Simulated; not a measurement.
# TaCuN2Ni, PBE: a self-consistent calculation at fixed positions

Program: an electronic-structure code (development build), plane waves with its own PAW datasets. The cell is a crystal's, with a point defect. It was generated, and needn't be a real material.

## Input

Lengths are in Å, energies in eV and positions fractional. Keys for the starting density, mixing and convergence are left out.

```yaml
crystal:
  lattice:
    - [3.418142, 0.01462, 0.017464]
    - [-1.69641, 2.895712, -0.004628]
    - [0.02393, -1.92656, 6.258674]
  atoms:
    - { symbol: Ta, position: [0.530169, 0.109628, 0.533215] }
    - { symbol: Cu, position: [0.928288, 0.000314, 0.028549] }
    - { symbol: "N", position: [0.141003, 0.286438, 0.345272] }
    - { symbol: "N", position: [0.855401, 0.814903, 0.641206] }
    - { symbol: Ni, position: [0.895054, 0.657724, 0.253996] }
kpoints:
  mp_grid: { grid: [6, 6, 3], shift: [0.5, 0.5, 0.0] }
magnetization:
  spin_polarized: false
scf:
  occupations: { method: fermi_dirac }
  lower_state_search: "off"
hamiltonian:
  pseudopotentials: { kind: paw }
  xc: pbe
basis:
  ecutwfc: 420
```

## Result

- Free energy: -23164.0422 eV per cell, -4632.8084 eV per atom (its zero depends on the PAW datasets)
- Energy extrapolated to zero smearing: -23164.0154 eV per cell
- Valence electrons: 60
- k-points at the start of the run: 54
- Spin: not polarised

Electrons near each atom are the smooth valence density's integral over a sphere (radii in Å: Ta 1.40, Cu 1.40, N 1.02, Ni 1.38). The spheres may overlap, only waves up to 11 Å⁻¹ are summed, and the values aren't ionic charges.

| Atom | Electrons |
|---|---|
| Ta 1 | 11.61 |
| Cu 2 | 18.71 |
| N 3 | 5.08 |
| N 4 | 5.03 |
| Ni 5 | 18.76 |

Long-wave Fourier components of the smooth valence density, as its integral over the cell times exp(-iG·r), in electrons:

| h k l | d, Å | Re | Im |
|---|---|---|---|
| 0 0 1 | 6.261 | 0.98 | -17.9 |
| 0 0 2 | 3.131 | 4.32 | -7.50 |
| 1 0 0 | 2.925 | 21.6 | 15.7 |
| 1 -1 0 | 2.896 | 13.7 | -8.32 |
| 0 1 -1 | 2.868 | 2.13 | -3.91 |
| 1 0 -1 | 2.812 | 10.7 | 18.5 |
| 1 -1 1 | 2.807 | 5.72 | 4.75 |
| 0 1 0 | 2.776 | 11.9 | 7.16 |
| 1 0 1 | 2.514 | 19.1 | -8.72 |
| 1 -1 -1 | 2.480 | 21.5 | 10.8 |
| 0 1 -2 | 2.466 | 19.2 | -4.50 |
| 1 -1 2 | 2.321 | 4.10 | 10.8 |
| 1 0 -2 | 2.312 | -9.51 | 0.97 |
| 0 1 1 | 2.300 | 15.3 | 8.48 |

This state isn't known to be the ground state.
